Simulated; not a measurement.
# Ge6Ti10, r2SCAN: a self-consistent calculation at fixed positions

Program: an electronic-structure code (development build), plane waves with its own PAW datasets. The cell matches entry 1539020 of the Crystallography Open Database, at 1.025 times its volume per atom.

## Input

Lengths are in Å, energies in eV and positions fractional. Keys for the starting density, mixing and convergence are left out.

```yaml
crystal:
  lattice:
    - [7.59819745, 0.0, 0.0]
    - [-3.79909873, 6.58022852, 0.0]
    - [0.0, 0.0, 5.26540869]
  atoms:
    - { symbol: Ge, position: [0.6, 0.0, 0.25] }
    - { symbol: Ge, position: [0.6, 0.6, 0.75] }
    - { symbol: Ge, position: [0.0, 0.6, 0.25] }
    - { symbol: Ge, position: [0.4, 0.0, 0.75] }
    - { symbol: Ge, position: [0.4, 0.4, 0.25] }
    - { symbol: Ge, position: [0.0, 0.4, 0.75] }
    - { symbol: Ti, position: [0.3333, 0.6667, 0.0] }
    - { symbol: Ti, position: [0.6666, 0.3333, 0.5] }
    - { symbol: Ti, position: [0.6667, 0.3333, 0.0] }
    - { symbol: Ti, position: [0.3334, 0.6667, 0.5] }
    - { symbol: Ti, position: [0.23, 0.0, 0.25] }
    - { symbol: Ti, position: [0.23, 0.23, 0.75] }
    - { symbol: Ti, position: [0.0, 0.23, 0.25] }
    - { symbol: Ti, position: [0.77, 0.0, 0.75] }
    - { symbol: Ti, position: [0.77, 0.77, 0.25] }
    - { symbol: Ti, position: [0.0, 0.77, 0.75] }
kpoints:
  mp_grid: { grid: [3, 3, 4], shift: [0.0, 0.0, 0.0] }
magnetization:
  spin_polarized: false
scf:
  occupations: { method: cold, width: 0.222 }
  lower_state_search: "off"
hamiltonian:
  pseudopotentials: { kind: paw }
  xc: r2scan
basis:
  ecutwfc: 500
```

## Result

- Free energy: -50872.6189 eV per cell, -3179.5387 eV per atom (its zero depends on the PAW datasets)
- Energy extrapolated to zero smearing: -50872.6059 eV per cell
- Valence electrons: 204
- k-points at the start of the run: 14
- Spin: not polarised

Electrons near each atom are the smooth valence density's integral over a sphere (radii in Å: Ge 1.40, Ti 1.40). The spheres may overlap, only waves up to 11 Å⁻¹ are summed, and the values aren't ionic charges.

| Atom | Electrons |
|---|---|
| Ge 1 | 13.27 |
| Ge 2 | 13.27 |
| Ge 3 | 13.27 |
| Ge 4 | 13.27 |
| Ge 5 | 13.27 |
| Ge 6 | 13.27 |
| Ti 7 | 11.12 |
| Ti 8 | 11.12 |
| Ti 9 | 11.12 |
| Ti 10 | 11.12 |
| Ti 11 | 10.76 |
| Ti 12 | 10.76 |
| Ti 13 | 10.76 |
| Ti 14 | 10.76 |
| Ti 15 | 10.76 |
| Ti 16 | 10.76 |

Long-wave Fourier components of the smooth valence density, as its integral over the cell times exp(-iG·r), in electrons:

| h k l | d, Å | Re | Im |
|---|---|---|---|
| 1 0 0 | 6.580 | -10.5 | 0.00 |
| 1 -1 0 | 6.580 | -10.5 | 0.00 |
| 0 1 0 | 6.580 | -10.5 | 0.00 |
| 2 -1 0 | 3.799 | -6.36 | 0.00 |
| 1 1 0 | 3.799 | -6.36 | 0.00 |
| 1 -2 0 | 3.799 | -6.36 | 0.00 |
| 2 0 0 | 3.290 | 2.58 | 0.00 |
| 2 -2 0 | 3.290 | 2.58 | 0.00 |
| 0 2 0 | 3.290 | 2.56 | 0.00 |
| 2 -1 1 | 3.081 | -16.3 | 0.00 |
| 2 -1 -1 | 3.081 | 16.3 | 0.00 |
| 1 1 1 | 3.081 | 16.3 | 0.00 |
| 1 1 -1 | 3.081 | -16.3 | 0.00 |
| 1 -2 1 | 3.081 | 16.3 | 0.00 |

This state isn't known to be the ground state.
